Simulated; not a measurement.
# Tb2Ta2O8, PBE: a self-consistent calculation at fixed positions

Program: an electronic-structure code (development build), plane waves with its own PAW datasets. The cell is a known structure type with other elements put in, then strained and with its atoms displaced. It was generated, and needn't be a real material.

## Input

Lengths are in Å, energies in eV and positions fractional. Keys for the starting density, mixing and convergence are left out.

```yaml
crystal:
  lattice:
    - [5.266704, 0.006824, -0.001077]
    - [0.007279, 5.611279, 0.00831]
    - [-0.61637, 0.007227, 5.420755]
  atoms:
    - { symbol: Tb, position: [0.495687, 0.723878, 0.260287] }
    - { symbol: Tb, position: [0.488637, 0.286462, 0.764604] }
    - { symbol: Ta, position: [0.008016, 0.184397, 0.265904] }
    - { symbol: Ta, position: [0.994772, 0.796706, 0.752885] }
    - { symbol: O, position: [0.259869, 0.406579, 0.408664] }
    - { symbol: O, position: [0.747785, 0.423466, 0.106968] }
    - { symbol: O, position: [0.74961, 0.56461, 0.609744] }
    - { symbol: O, position: [0.232645, 0.583365, 0.888267] }
    - { symbol: O, position: [0.246421, 0.075382, 0.017932] }
    - { symbol: O, position: [0.777498, 0.053339, 0.481802] }
    - { symbol: O, position: [0.760781, 0.954403, 0.002174] }
    - { symbol: O, position: [0.240501, 0.935381, 0.511316] }
kpoints:
  mp_grid: { grid: [4, 3, 4], shift: [0.0, 0.5, 0.5] }
magnetization:
  spin_polarized: false
scf:
  occupations: { method: fermi_dirac }
  lower_state_search: "off"
hamiltonian:
  pseudopotentials: { kind: paw }
  xc: pbe
basis:
  ecutwfc: 420
```

## Result

- Free energy: -44297.4144 eV per cell, -3691.4512 eV per atom (its zero depends on the PAW datasets)
- Energy extrapolated to zero smearing: -44296.5884 eV per cell
- Valence electrons: 112
- k-points at the start of the run: 24
- Spin: not polarised

Electrons near each atom are the smooth valence density's integral over a sphere (radii in Å: Tb 1.40, Ta 1.40, O 0.95). The spheres may overlap, only waves up to 11 Å⁻¹ are summed, and the values aren't ionic charges.

| Atom | Electrons |
|---|---|
| Tb 1 | 16.77 |
| Tb 2 | 16.85 |
| Ta 3 | 11.60 |
| Ta 4 | 11.59 |
| O 5 | 5.74 |
| O 6 | 5.67 |
| O 7 | 5.72 |
| O 8 | 5.79 |
| O 9 | 5.69 |
| O 10 | 5.74 |
| O 11 | 5.67 |
| O 12 | 5.70 |

Long-wave Fourier components of the smooth valence density, as its integral over the cell times exp(-iG·r), in electrons:

| h k l | d, Å | Re | Im |
|---|---|---|---|
| 0 1 0 | 5.611 | 1.92 | -0.71 |
| 0 0 1 | 5.421 | -0.72 | -0.31 |
| 1 0 0 | 5.233 | -9.54 | -1.70 |
| 1 0 -1 | 3.998 | -1.93 | -0.01 |
| 0 1 1 | 3.904 | 4.66 | -4.79 |
| 0 1 -1 | 3.893 | -5.04 | 1.75 |
| 1 1 0 | 3.833 | 10.9 | 0.50 |
| 1 -1 0 | 3.821 | 13.4 | -0.50 |
| 1 0 1 | 3.568 | -0.23 | 1.15 |
| 1 1 -1 | 3.256 | 36.3 | 4.10 |
| 1 -1 -1 | 3.256 | -38.3 | -2.66 |
| 1 1 1 | 3.017 | -36.1 | 1.99 |
| 1 -1 1 | 3.006 | 33.0 | -2.65 |
| 0 2 0 | 2.806 | -7.47 | 0.18 |

This state isn't known to be the ground state.
